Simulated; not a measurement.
# O6Pb2SeMg, a composed functional: a self-consistent calculation at fixed positions

Program: an electronic-structure code (development build), plane waves with its own PAW datasets. The cell is a known structure type with other elements put in, then strained and with its atoms displaced. It was generated, and needn't be a real material.

## Input

Lengths are in Å, energies in eV and positions fractional. Keys for the starting density, mixing and convergence are left out.

```yaml
crystal:
  lattice:
    - [0.002459, 3.899669, 3.898423]
    - [3.900216, 0.001277, 3.899605]
    - [3.899206, 3.899841, 0.002287]
  atoms:
    - { symbol: O, position: [0.742377, 0.251229, 0.25823] }
    - { symbol: O, position: [0.275282, 0.732163, 0.234865] }
    - { symbol: O, position: [0.243811, 0.775044, 0.745957] }
    - { symbol: O, position: [0.725317, 0.267994, 0.734219] }
    - { symbol: O, position: [0.311606, 0.283774, 0.683402] }
    - { symbol: O, position: [0.712747, 0.754382, 0.269935] }
    - { symbol: Pb, position: [0.221976, 0.253177, 0.292925] }
    - { symbol: Pb, position: [0.781339, 0.72305, 0.742156] }
    - { symbol: Se, position: [0.489387, 0.51812, 0.502769] }
    - { symbol: Mg, position: [0.034274, 0.968184, 0.995486] }
kpoints:
  mp_grid: { grid: [4, 4, 4], shift: [0.0, 0.0, 0.0] }
magnetization:
  spin_polarized: false
scf:
  occupations: { method: fermi_dirac }
  lower_state_search: "off"
hamiltonian:
  pseudopotentials: { kind: paw }
  xc: { exchange: r2scan, correlation: pbe }
basis:
  ecutwfc: 500
```

## Result

- Free energy: -34650.2220 eV per cell, -3465.0222 eV per atom (its zero depends on the PAW datasets)
- Energy extrapolated to zero smearing: -34650.2219 eV per cell
- Valence electrons: 90
- k-points at the start of the run: 36
- Spin: not polarised

Electrons near each atom are the smooth valence density's integral over a sphere (radii in Å: O 0.95, Pb 1.40, Se 1.40, Mg 1.40). The spheres may overlap, only waves up to 11 Å⁻¹ are summed, and the values aren't ionic charges.

| Atom | Electrons |
|---|---|
| O 1 | 5.69 |
| O 2 | 5.77 |
| O 3 | 5.79 |
| O 4 | 5.75 |
| O 5 | 5.94 |
| O 6 | 5.77 |
| Pb 7 | 11.81 |
| Pb 8 | 11.78 |
| Se 9 | 17.30 |
| Mg 10 | 10.21 |

Long-wave Fourier components of the smooth valence density, as its integral over the cell times exp(-iG·r), in electrons:

| h k l | d, Å | Re | Im |
|---|---|---|---|
| 1 1 1 | 4.504 | -4.66 | 0.82 |
| 0 1 0 | 4.502 | -7.94 | 2.94 |
| 0 0 1 | 4.500 | -11.0 | 0.27 |
| 1 0 0 | 4.500 | -5.98 | -2.32 |
| 1 0 1 | 3.899 | 11.6 | 1.36 |
| 0 1 1 | 3.898 | 11.5 | 3.06 |
| 1 1 0 | 3.898 | 12.7 | -0.43 |
| 1 2 1 | 2.758 | 21.7 | 3.48 |
| 1 1 2 | 2.757 | 21.3 | -2.83 |
| 2 1 1 | 2.757 | 22.6 | -2.01 |
| 1 -1 0 | 2.756 | 20.6 | -2.84 |
| 0 1 -1 | 2.756 | 22.3 | 5.06 |
| 1 0 -1 | 2.755 | 22.2 | 0.68 |
| 2 1 2 | 2.352 | -2.83 | -0.61 |

This state isn't known to be the ground state.
